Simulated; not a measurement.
# Ce2As2, PBE +U: a self-consistent calculation at fixed positions

Program: an electronic-structure code (development build), plane waves with its own PAW datasets. The cell is a known structure type with other elements put in, at an estimated volume. It was generated, and needn't be a real material.

## Input

Lengths are in Å, energies in eV and positions fractional. Keys for the starting density, mixing and convergence are left out.

```yaml
crystal:
  lattice:
    - [5.94092987, 2.97046493, 2.97046493]
    - [2.97046493, 5.94092987, 2.97046493]
    - [2.97046493, 2.97046493, 5.94092987]
  atoms:
    - { symbol: Ce, position: [0.0, 0.0, 0.0], spin: 1.0 }
    - { symbol: Ce, position: [0.5, 0.5, 0.5], spin: 1.0 }
    - { symbol: As, position: [0.25, 0.25, 0.25] }
    - { symbol: As, position: [0.75, 0.75, 0.75] }
kpoints:
  mp_grid: { grid: [5, 5, 5], shift: [0.0, 0.0, 0.0] }
magnetization:
  spin_polarized: true
scf:
  occupations: { method: gaussian, width: 0.0641 }
hamiltonian:
  pseudopotentials: { kind: paw }
  xc: pbe
  hubbard:
    projectors: all-electron-ortho-atomic
    sites: [{ species: Ce, l: f, u_eff: 2.82 }]
basis:
  ecutwfc: 420
```

## Result

- Free energy: -22868.0654 eV per cell, -5717.0164 eV per atom (its zero depends on the PAW datasets)
- Energy extrapolated to zero smearing: -22868.0644 eV per cell
- Valence electrons: 54
- k-points at the start of the run: 63 (the crystal's symmetry wasn't imposed)
- Spin: collinear
- Total spin moment of the cell: about 1.9 μB

Electrons near each atom are the smooth valence density's integral over a sphere (radii in Å: Ce 1.40, As 1.40). The spheres may overlap, only waves up to 11 Å⁻¹ are summed, and the values aren't ionic charges. The spin moments are the program's own, from other spheres that don't overlap.

| Atom | Electrons | Spin moment, μB |
|---|---|---|
| Ce 1 | 9.33 | 0.93 |
| Ce 2 | 9.33 | 0.93 |
| As 3 | 14.29 | -0.04 |
| As 4 | 14.29 | -0.04 |

Long-wave Fourier components of the smooth valence density, as its integral over the cell times exp(-iG·r), in electrons:

| h k l | d, Å | Re | Im |
|---|---|---|---|
| 0 1 1 | 3.430 | -10.8 | 0.00 |
| 1 1 0 | 3.430 | -10.8 | 0.00 |
| 1 0 1 | 3.430 | -10.8 | 0.00 |
| 2 2 2 | 3.430 | -10.8 | 0.00 |
| 1 1 2 | 2.970 | 29.1 | 0.00 |
| 1 2 1 | 2.970 | 29.1 | 0.00 |
| 2 1 1 | 2.970 | 29.1 | 0.00 |
| 1 0 -1 | 2.100 | 18.7 | 0.00 |
| 0 1 -1 | 2.100 | 18.7 | 0.00 |
| 1 -1 0 | 2.100 | 18.7 | 0.00 |
| 2 3 3 | 2.100 | 18.7 | 0.00 |
| 3 3 2 | 2.100 | 18.7 | 0.00 |
| 3 2 3 | 2.100 | 18.7 | 0.00 |
| 0 0 2 | 1.791 | -10.8 | 0.00 |

This state isn't known to be the ground state. An open f shell has many self-consistent states, and a run often ends in a higher one.
